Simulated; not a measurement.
# Sb2ErMn2, r2SCAN: a self-consistent calculation at fixed positions

Program: an electronic-structure code (development build), plane waves with its own PAW datasets. The cell is a known structure type with other elements put in, at an estimated volume. It was generated, and needn't be a real material.

## Input

Lengths are in Å, energies in eV and positions fractional. Keys for the starting density, mixing and convergence are left out.

```yaml
crystal:
  lattice:
    - [4.581801, 0.0, 0.0]
    - [-2.290901, 3.967958, 0.0]
    - [0.0, 0.0, 7.429416]
  atoms:
    - { symbol: Sb, position: [0.6667, 0.3333, 0.24529] }
    - { symbol: Sb, position: [0.3333, 0.6667, 0.75471] }
    - { symbol: Er, position: [0.0, 0.0, 0.0] }
    - { symbol: Mn, position: [0.6667, 0.3333, 0.6317] }
    - { symbol: Mn, position: [0.3333, 0.6667, 0.3683] }
kpoints:
  mp_grid: { grid: [5, 5, 3], shift: [0.0, 0.0, 0.5] }
magnetization:
  spin_polarized: false
scf:
  occupations: { method: methfessel_paxton, width: 0.207 }
  lower_state_search: standard
hamiltonian:
  pseudopotentials: { kind: paw }
  xc: r2scan
basis:
  ecutwfc: 500
```

## Result

- Free energy: -32899.6329 eV per cell, -6579.9266 eV per atom (its zero depends on the PAW datasets)
- Energy extrapolated to zero smearing: -32899.6141 eV per cell
- Valence electrons: 82
- k-points at the start of the run: 24
- Spin: not polarised

Electrons near each atom are the smooth valence density's integral over a sphere (radii in Å: Sb 1.40, Er 1.40, Mn 1.40). The spheres may overlap, only waves up to 11 Å⁻¹ are summed, and the values aren't ionic charges.

| Atom | Electrons |
|---|---|
| Sb 1 | 13.19 |
| Sb 2 | 13.19 |
| Er 3 | 19.88 |
| Mn 4 | 14.03 |
| Mn 5 | 14.03 |

Long-wave Fourier components of the smooth valence density, as its integral over the cell times exp(-iG·r), in electrons:

| h k l | d, Å | Re | Im |
|---|---|---|---|
| 0 0 1 | 7.429 | 1.99 | 0.00 |
| 0 1 0 | 3.968 | -5.94 | 0.00 |
| 1 0 0 | 3.968 | -5.94 | 0.00 |
| 1 -1 0 | 3.968 | -5.97 | 0.00 |
| 0 0 2 | 3.715 | -6.50 | 0.00 |
| 0 1 1 | 3.500 | 20.3 | 0.00 |
| 0 1 -1 | 3.500 | 26.0 | 0.00 |
| 1 0 1 | 3.500 | 26.0 | 0.00 |
| 1 0 -1 | 3.500 | 20.3 | 0.00 |
| 1 -1 1 | 3.500 | 20.3 | 0.00 |
| 1 -1 -1 | 3.500 | 26.0 | 0.00 |
| 0 1 2 | 2.712 | 5.01 | 0.00 |
| 0 1 -2 | 2.712 | 40.1 | 0.00 |
| 1 0 2 | 2.712 | 40.1 | 0.00 |

This state isn't known to be the ground state.
